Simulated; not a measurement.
# Ga3Ho, r2SCAN: a self-consistent calculation at fixed positions

Program: an electronic-structure code (development build), plane waves with its own PAW datasets. The cell is a crystal's, with a point defect. It was generated, and needn't be a real material.

## Input

Lengths are in Å, energies in eV and positions fractional. Keys for the starting density, mixing and convergence are left out.

```yaml
crystal:
  lattice:
    - [4.339403, 0.020443, -0.010472]
    - [0.020443, 4.278748, 0.065188]
    - [-0.010472, 0.065188, 4.301301]
  atoms:
    - { symbol: Ga, position: [0.024906, 0.000557, 0.993085] }
    - { symbol: Ho, position: [0.987759, 0.504792, 0.5178] }
    - { symbol: Ga, position: [0.522878, 0.000106, 0.479285] }
    - { symbol: Ga, position: [0.465565, 0.484411, 0.97349] }
kpoints:
  mp_grid: { grid: [4, 4, 4], shift: [0.5, 0.0, 0.0] }
magnetization:
  spin_polarized: false
scf:
  occupations: { method: fermi_dirac }
  lower_state_search: standard
hamiltonian:
  pseudopotentials: { kind: paw }
  xc: r2scan
basis:
  ecutwfc: 500
```

## Result

- Free energy: -22700.6194 eV per cell, -5675.1548 eV per atom (its zero depends on the PAW datasets)
- Energy extrapolated to zero smearing: -22700.4310 eV per cell
- Valence electrons: 60
- k-points at the start of the run: 32
- Spin: not polarised

Electrons near each atom are the smooth valence density's integral over a sphere (radii in Å: Ga 1.40, Ho 1.40). The spheres may overlap, only waves up to 11 Å⁻¹ are summed, and the values aren't ionic charges.

| Atom | Electrons |
|---|---|
| Ga 1 | 11.94 |
| Ho 2 | 18.98 |
| Ga 3 | 11.92 |
| Ga 4 | 11.95 |

Long-wave Fourier components of the smooth valence density, as its integral over the cell times exp(-iG·r), in electrons:

| h k l | d, Å | Re | Im |
|---|---|---|---|
| 1 0 0 | 4.339 | 6.06 | -1.15 |
| 0 0 1 | 4.300 | -5.80 | 2.72 |
| 0 1 0 | 4.277 | -5.76 | -0.58 |
| 0 1 1 | 3.080 | 4.77 | -5.20 |
| 1 0 -1 | 3.062 | -4.76 | -7.36 |
| 1 1 0 | 3.061 | -4.93 | 2.07 |
| 1 0 1 | 3.046 | -3.83 | -4.10 |
| 1 -1 0 | 3.032 | -4.42 | -0.45 |
| 0 1 -1 | 2.987 | 4.40 | 2.50 |
| 1 1 1 | 2.515 | 35.2 | 1.95 |
| 1 -1 -1 | 2.507 | 35.4 | -1.65 |
| 1 1 -1 | 2.472 | 35.1 | -0.81 |
| 1 -1 1 | 2.449 | 35.1 | 1.22 |
| 2 0 0 | 2.170 | 30.9 | 0.27 |

This state isn't known to be the ground state.
